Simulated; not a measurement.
# As8Sr5Zr, PBE: a self-consistent calculation at fixed positions

Program: an electronic-structure code (development build), plane waves with its own PAW datasets. The cell is a crystal's, with a point defect. It was generated, and needn't be a real material.

## Input

Lengths are in Å, energies in eV and positions fractional. Keys for the starting density, mixing and convergence are left out.

```yaml
crystal:
  lattice:
    - [-7.088881, 0.146223, 2.764319]
    - [0.210584, 0.098512, 6.0521]
    - [-0.011605, 8.989888, 3.173653]
  atoms:
    - { symbol: As, position: [0.845533, 0.821627, 0.993235] }
    - { symbol: As, position: [0.190679, 0.669044, 0.000729] }
    - { symbol: As, position: [0.657047, 0.915379, 0.519814] }
    - { symbol: As, position: [0.317454, 0.089865, 0.502708] }
    - { symbol: As, position: [0.327602, 0.420664, 0.831434] }
    - { symbol: As, position: [0.707914, 0.577705, 0.145075] }
    - { symbol: As, position: [0.149503, 0.971718, 0.336921] }
    - { symbol: As, position: [0.830041, 0.491862, 0.669764] }
    - { symbol: Sr, position: [0.939682, 0.272489, 0.994589] }
    - { symbol: Zr, position: [0.53458, 0.491275, 0.490379] }
    - { symbol: Sr, position: [0.474067, 0.148493, 0.157897] }
    - { symbol: Sr, position: [0.518244, 0.729662, 0.856818] }
    - { symbol: Sr, position: [0.017054, 0.880677, 0.665687] }
    - { symbol: Sr, position: [0.025948, 0.539089, 0.331225] }
kpoints:
  mp_grid: { grid: [3, 4, 2], shift: [0.0, 0.5, 0.5] }
magnetization:
  spin_polarized: false
scf:
  occupations: { method: fermi_dirac }
  lower_state_search: "off"
hamiltonian:
  pseudopotentials: { kind: paw }
  xc: pbe
basis:
  ecutwfc: 420
```

## Result

- Free energy: -60761.6502 eV per cell, -4340.1179 eV per atom (its zero depends on the PAW datasets)
- Energy extrapolated to zero smearing: -60761.5258 eV per cell
- Valence electrons: 182
- k-points at the start of the run: 12
- Spin: not polarised

Electrons near each atom are the smooth valence density's integral over a sphere (radii in Å: As 1.40, Sr 1.40, Zr 1.40). The spheres may overlap, only waves up to 11 Å⁻¹ are summed, and the values aren't ionic charges.

| Atom | Electrons |
|---|---|
| As 1 | 14.47 |
| As 2 | 14.21 |
| As 3 | 14.09 |
| As 4 | 14.10 |
| As 5 | 14.09 |
| As 6 | 14.47 |
| As 7 | 14.03 |
| As 8 | 14.11 |
| Sr 9 | 8.14 |
| Zr 10 | 9.68 |
| Sr 11 | 8.06 |
| Sr 12 | 8.21 |
| Sr 13 | 8.11 |
| Sr 14 | 8.08 |

Long-wave Fourier components of the smooth valence density, as its integral over the cell times exp(-iG·r), in electrons:

| h k l | d, Å | Re | Im |
|---|---|---|---|
| 0 0 1 | 8.934 | 1.17 | 3.15 |
| 1 0 0 | 7.179 | 2.07 | 2.10 |
| 1 0 1 | 5.675 | 9.72 | 0.02 |
| 1 0 -1 | 5.520 | 15.0 | 6.71 |
| 0 1 1 | 5.476 | -27.0 | -0.13 |
| 0 1 0 | 5.410 | -10.4 | 24.8 |
| 1 1 1 | 5.255 | -0.51 | 22.7 |
| 1 1 0 | 5.135 | -15.1 | -4.14 |
| 0 0 2 | 4.467 | 30.9 | -1.60 |
| 0 1 2 | 4.168 | 20.1 | 17.7 |
| 1 1 2 | 4.098 | -18.9 | 26.4 |
| 0 1 -1 | 4.081 | -23.2 | 27.5 |
| 1 1 -1 | 3.932 | 20.8 | 18.5 |
| 1 0 2 | 3.842 | 29.3 | 4.61 |

This state isn't known to be the ground state.
